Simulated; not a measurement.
# Cs2Ni2Br6, r2SCAN: a self-consistent calculation at fixed positions

Program: an electronic-structure code (development build), plane waves with its own PAW datasets. The cell is a known structure type with other elements put in, at an estimated volume. It was generated, and needn't be a real material.

## Input

Lengths are in Å, energies in eV and positions fractional. Keys for the starting density, mixing and convergence are left out.

```yaml
crystal:
  lattice:
    - [7.484069, 0.0, 0.0]
    - [-3.742035, 6.481396, 0.0]
    - [0.0, 0.0, 6.203501]
  atoms:
    - { symbol: Cs, position: [0.3333, 0.6667, 0.75] }
    - { symbol: Cs, position: [0.6666, 0.3333, 0.25] }
    - { symbol: Ni, position: [0.0, 0.0, 0.0] }
    - { symbol: Ni, position: [0.0, 0.0, 0.5] }
    - { symbol: Br, position: [0.15346, 0.30692, 0.25] }
    - { symbol: Br, position: [0.84654, 0.15346, 0.75] }
    - { symbol: Br, position: [0.69308, 0.84654, 0.25] }
    - { symbol: Br, position: [0.84654, 0.69308, 0.75] }
    - { symbol: Br, position: [0.15346, 0.84654, 0.25] }
    - { symbol: Br, position: [0.30692, 0.15346, 0.75] }
kpoints:
  mp_grid: { grid: [3, 3, 3], shift: [0.0, 0.0, 0.5] }
magnetization:
  spin_polarized: false
scf:
  occupations: { method: fermi_dirac, width: 0.0117 }
  lower_state_search: "off"
hamiltonian:
  pseudopotentials: { kind: paw }
  xc: r2scan
basis:
  ecutwfc: 500
```

## Result

- Free energy: -39829.8828 eV per cell, -3982.9883 eV per atom (its zero depends on the PAW datasets)
- Energy extrapolated to zero smearing: -39829.8811 eV per cell
- Valence electrons: 96
- k-points at the start of the run: 8
- Spin: not polarised

Electrons near each atom are the smooth valence density's integral over a sphere (radii in Å: Cs 1.40, Ni 1.38, Br 1.40). The spheres may overlap, only waves up to 11 Å⁻¹ are summed, and the values aren't ionic charges.

| Atom | Electrons |
|---|---|
| Cs 1 | 6.68 |
| Cs 2 | 6.68 |
| Ni 3 | 17.38 |
| Ni 4 | 17.38 |
| Br 5 | 6.13 |
| Br 6 | 6.13 |
| Br 7 | 6.13 |
| Br 8 | 6.13 |
| Br 9 | 6.14 |
| Br 10 | 6.14 |

Long-wave Fourier components of the smooth valence density, as its integral over the cell times exp(-iG·r), in electrons:

| h k l | d, Å | Re | Im |
|---|---|---|---|
| 0 1 0 | 6.481 | 35.8 | 0.00 |
| 1 -1 0 | 6.481 | 35.8 | 0.00 |
| 1 0 0 | 6.481 | 35.8 | 0.00 |
| 0 1 1 | 4.482 | -2.40 | 0.00 |
| 0 1 -1 | 4.482 | 2.40 | 0.00 |
| 1 0 1 | 4.482 | 2.40 | 0.00 |
| 1 0 -1 | 4.482 | -2.40 | 0.00 |
| 1 -1 1 | 4.482 | -2.40 | 0.00 |
| 1 -1 -1 | 4.482 | 2.40 | 0.00 |
| 1 1 0 | 3.742 | 30.4 | 0.00 |
| 1 -2 0 | 3.742 | 30.4 | 0.00 |
| 2 -1 0 | 3.742 | 30.4 | 0.01 |
| 0 2 0 | 3.241 | 15.0 | 0.00 |
| 2 -2 0 | 3.241 | 15.0 | 0.00 |

This state isn't known to be the ground state.
